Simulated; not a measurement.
# ScAu2InPb3Hf, a composed functional: a self-consistent calculation at fixed positions

Program: an electronic-structure code (development build), plane waves with its own PAW datasets. The cell is a stack of two films. It was generated, and needn't be a real material.

## Input

Lengths are in Å, energies in eV and positions fractional. Keys for the starting density, mixing and convergence are left out.

```yaml
crystal:
  lattice:
    - [4.679295, 0.051341, -0.030418]
    - [-0.051341, -4.790546, 0.02432]
    - [-0.058388, -0.046684, 9.320942]
  atoms:
    - { symbol: Sc, position: [0.121304, 0.537303, 0.263035] }
    - { symbol: Au, position: [0.585741, 0.530168, 0.081293] }
    - { symbol: Au, position: [0.118247, 0.033452, 0.094556] }
    - { symbol: In, position: [0.638497, 0.014351, 0.276466] }
    - { symbol: Pb, position: [0.879398, 0.702184, 0.557761] }
    - { symbol: Pb, position: [0.382535, 0.173939, 0.548645] }
    - { symbol: Pb, position: [0.860522, 0.174199, 0.813066] }
    - { symbol: Hf, position: [0.38645, 0.62489, 0.80355] }
kpoints:
  mp_grid: { grid: [4, 4, 2], shift: [0.0, 0.5, 0.5] }
magnetization:
  spin_polarized: false
scf:
  occupations: { method: fermi_dirac }
  lower_state_search: "off"
hamiltonian:
  pseudopotentials: { kind: paw }
  xc: { exchange: { rpw86: 0.24, rpbe: 0.76 }, correlation: pbe }
basis:
  ecutwfc: 420
```

## Result

- Free energy: -85680.6720 eV per cell, -10710.0840 eV per atom (its zero depends on the PAW datasets)
- Energy extrapolated to zero smearing: -85680.5826 eV per cell
- Valence electrons: 130
- k-points at the start of the run: 16
- Spin: not polarised

Electrons near each atom are the smooth valence density's integral over a sphere (radii in Å: Sc 1.40, Au 1.40, In 1.40, Pb 1.40, Hf 1.40). The spheres may overlap, only waves up to 11 Å⁻¹ are summed, and the values aren't ionic charges.

| Atom | Electrons |
|---|---|
| Sc 1 | 9.42 |
| Au 2 | 17.83 |
| Au 3 | 17.81 |
| In 4 | 11.46 |
| Pb 5 | 12.08 |
| Pb 6 | 12.07 |
| Pb 7 | 12.05 |
| Hf 8 | 23.70 |

Long-wave Fourier components of the smooth valence density, as its integral over the cell times exp(-iG·r), in electrons:

| h k l | d, Å | Re | Im |
|---|---|---|---|
| 0 0 1 | 9.320 | 16.5 | 2.73 |
| 0 1 0 | 4.790 | -6.84 | 7.30 |
| 1 0 0 | 4.678 | -12.0 | -6.36 |
| 0 0 2 | 4.660 | -11.7 | -15.0 |
| 0 1 1 | 4.277 | -12.1 | -11.3 |
| 0 1 -1 | 4.243 | -0.60 | 12.9 |
| 1 0 -1 | 4.202 | -9.14 | 4.10 |
| 1 0 1 | 4.160 | 1.25 | -12.0 |
| 1 -1 0 | 3.383 | 15.5 | 8.88 |
| 0 1 2 | 3.357 | 3.53 | -10.9 |
| 0 1 -2 | 3.324 | 7.92 | -0.44 |
| 1 0 -2 | 3.322 | 4.84 | 9.20 |
| 1 1 0 | 3.311 | 19.9 | -2.60 |
| 1 0 2 | 3.281 | 4.26 | -2.13 |

This state isn't known to be the ground state.
